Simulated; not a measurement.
# TmF3Cs, PBE +U with spin-orbit coupling: a self-consistent calculation at fixed positions

Program: an electronic-structure code (development build), plane waves with its own PAW datasets. The cell is a known structure type with other elements put in, at an estimated volume, with no exact symmetry. It was generated, and needn't be a real material.

## Input

Lengths are in Å, energies in eV and positions fractional. Keys for the starting density, mixing and convergence are left out.

```yaml
crystal:
  lattice:
    - [4.77318417, 0.0, 0.0]
    - [0.0, 4.77318417, 0.0]
    - [0.0, 0.0, 4.77318417]
  atoms:
    - { symbol: Tm, position: [0.999993912, 0.991643584, 0.996342193] }
    - { symbol: F, position: [0.495849982, 0.996480111, 0.001831859] }
    - { symbol: F, position: [0.993002292, 0.498115411, 0.00382748] }
    - { symbol: F, position: [0.999813863, 0.002471756, 0.487116746] }
    - { symbol: Cs, position: [0.510743473, 0.497005876, 0.505852912] }
kpoints:
  mp_grid: { grid: [4, 4, 4], shift: [0.0, 0.0, 0.0] }
magnetization:
  noncollinear: true
  spin_orbit: true
scf:
  occupations: { method: gaussian, width: 0.0455 }
hamiltonian:
  pseudopotentials: { kind: paw_fr }
  xc: pbe
  hubbard:
    projectors: all-electron-ortho-atomic
    sites: [{ species: Tm, l: f, u_eff: 2.77 }]
basis:
  ecutwfc: 420
```

## Result

- Free energy: -21033.8704 eV per cell, -4206.7741 eV per atom (its zero depends on the PAW datasets)
- Energy extrapolated to zero smearing: -21033.8580 eV per cell
- Valence electrons: 53
- k-points at the start of the run: 36
- Spin: spinor wavefunctions, with every site's spin moment under 0.01 μB

Electrons near each atom are the smooth valence density's integral over a sphere (radii in Å: Tm 1.40, F 0.96, Cs 1.40). The spheres may overlap, only waves up to 11 Å⁻¹ are summed, and the values aren't ionic charges.

| Atom | Electrons |
|---|---|
| Tm 1 | 20.89 |
| F 2 | 6.69 |
| F 3 | 6.69 |
| F 4 | 6.69 |
| Cs 5 | 6.65 |

Eigenvalues of the Hubbard occupation matrices (spin and orbital together):

- Tm 1 4f: 0.44 0.44 1.00 1.00 1.00 1.00 1.00 1.00 1.00 1.00 1.00 1.00 1.00 1.00

Long-wave Fourier components of the smooth valence density, as its integral over the cell times exp(-iG·r), in electrons:

| h k l | d, Å | Re | Im |
|---|---|---|---|
| 0 0 1 | 4.773 | 20.2 | -0.12 |
| 0 1 0 | 4.773 | 20.1 | 0.87 |
| 1 0 0 | 4.773 | 20.1 | 0.50 |
| 0 1 1 | 3.375 | 14.7 | 0.96 |
| 0 1 -1 | 3.375 | 14.7 | 1.26 |
| 1 0 1 | 3.375 | 14.7 | -0.45 |
| 1 0 -1 | 3.375 | 14.7 | 0.15 |
| 1 1 0 | 3.375 | 14.7 | 0.01 |
| 1 -1 0 | 3.375 | 14.7 | -1.32 |
| 1 1 1 | 2.756 | -3.15 | 0.65 |
| 1 1 -1 | 2.756 | -3.09 | 0.24 |
| 1 -1 1 | 2.756 | -3.09 | -0.66 |
| 1 -1 -1 | 2.756 | -3.15 | -1.07 |
| 0 0 2 | 2.387 | 29.5 | 0.96 |

A later search on this cell and these settings reached a state 184 meV per atom lower, so the state above isn't the ground state. An open f shell has many self-consistent states, and a run often ends in a higher one.
